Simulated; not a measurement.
# Al2H2, a composed functional: a self-consistent calculation at fixed positions

Program: an electronic-structure code (development build), plane waves with its own PAW datasets. The cell is a known structure type with other elements put in, then strained and with its atoms displaced. It was generated, and needn't be a real material.

## Input

Lengths are in Å, energies in eV and positions fractional. Keys for the starting density, mixing and convergence are left out.

```yaml
crystal:
  lattice:
    - [2.929618, -0.03206, 0.022498]
    - [-1.492574, 2.615891, -0.008113]
    - [0.036, 0.005795, 4.84905]
  atoms:
    - { symbol: Al, position: [0.310885, 0.635096, 0.007898] }
    - { symbol: Al, position: [0.686449, 0.360703, 0.536923] }
    - { symbol: H, position: [0.364986, 0.661861, 0.431512] }
    - { symbol: H, position: [0.677518, 0.363446, 0.871283] }
kpoints:
  mp_grid: { grid: [5, 4, 2], shift: [0, 0, 0] }
magnetization:
  spin_polarized: false
scf:
  occupations: { method: cold, width: 0.1302 }
hamiltonian:
  pseudopotentials: { kind: paw }
  xc:
    exchange: hjs_pbesol
    correlation: pbesol
    exx: { coeff: 0.211, omega: 0.233 }
basis:
  ecutwfc: 420
```

## Result

The hybrid ran on the mesh above. Its free energy and density were then corrected to a 7×7×4 mesh, by adding the change that a PBEsol run showed between the two meshes.

- Free energy: -1085.6250 eV per cell, -271.4063 eV per atom (its zero depends on the PAW datasets)
- Valence electrons: 8
- k-points at the start of the run: 22
- Spin: not polarised

Electrons near each atom are the smooth valence density's integral over a sphere (radii in Å: Al 1.40, H 0.66). The spheres may overlap, only waves up to 11 Å⁻¹ are summed, and the values aren't ionic charges.

| Atom | Electrons |
|---|---|
| Al 1 | 2.30 |
| Al 2 | 2.53 |
| H 3 | 0.73 |
| H 4 | 0.78 |

Long-wave Fourier components of the smooth valence density, as its integral over the cell times exp(-iG·r), in electrons:

| h k l | d, Å | Re | Im |
|---|---|---|---|
| 0 0 1 | 4.849 | -0.14 | 0.54 |
| 0 1 0 | 2.599 | -0.95 | 0.04 |
| 1 -1 0 | 2.576 | -0.51 | 0.00 |
| 1 0 0 | 2.529 | -0.70 | 0.12 |
| 0 0 2 | 2.424 | 0.40 | 0.93 |
| 0 1 1 | 2.293 | 0.50 | -0.86 |
| 0 1 -1 | 2.288 | -0.45 | -0.53 |
| 1 -1 1 | 2.286 | 0.55 | -0.93 |
| 1 -1 -1 | 2.264 | -0.56 | -0.75 |
| 1 0 1 | 2.255 | -0.32 | 0.72 |
| 1 0 -1 | 2.229 | 0.66 | 0.81 |
| 1 -1 2 | 1.776 | 0.20 | 0.04 |
| 0 1 2 | 1.775 | 0.15 | -0.22 |
| 0 1 -2 | 1.771 | -0.03 | 0.73 |

This state isn't known to be the ground state.
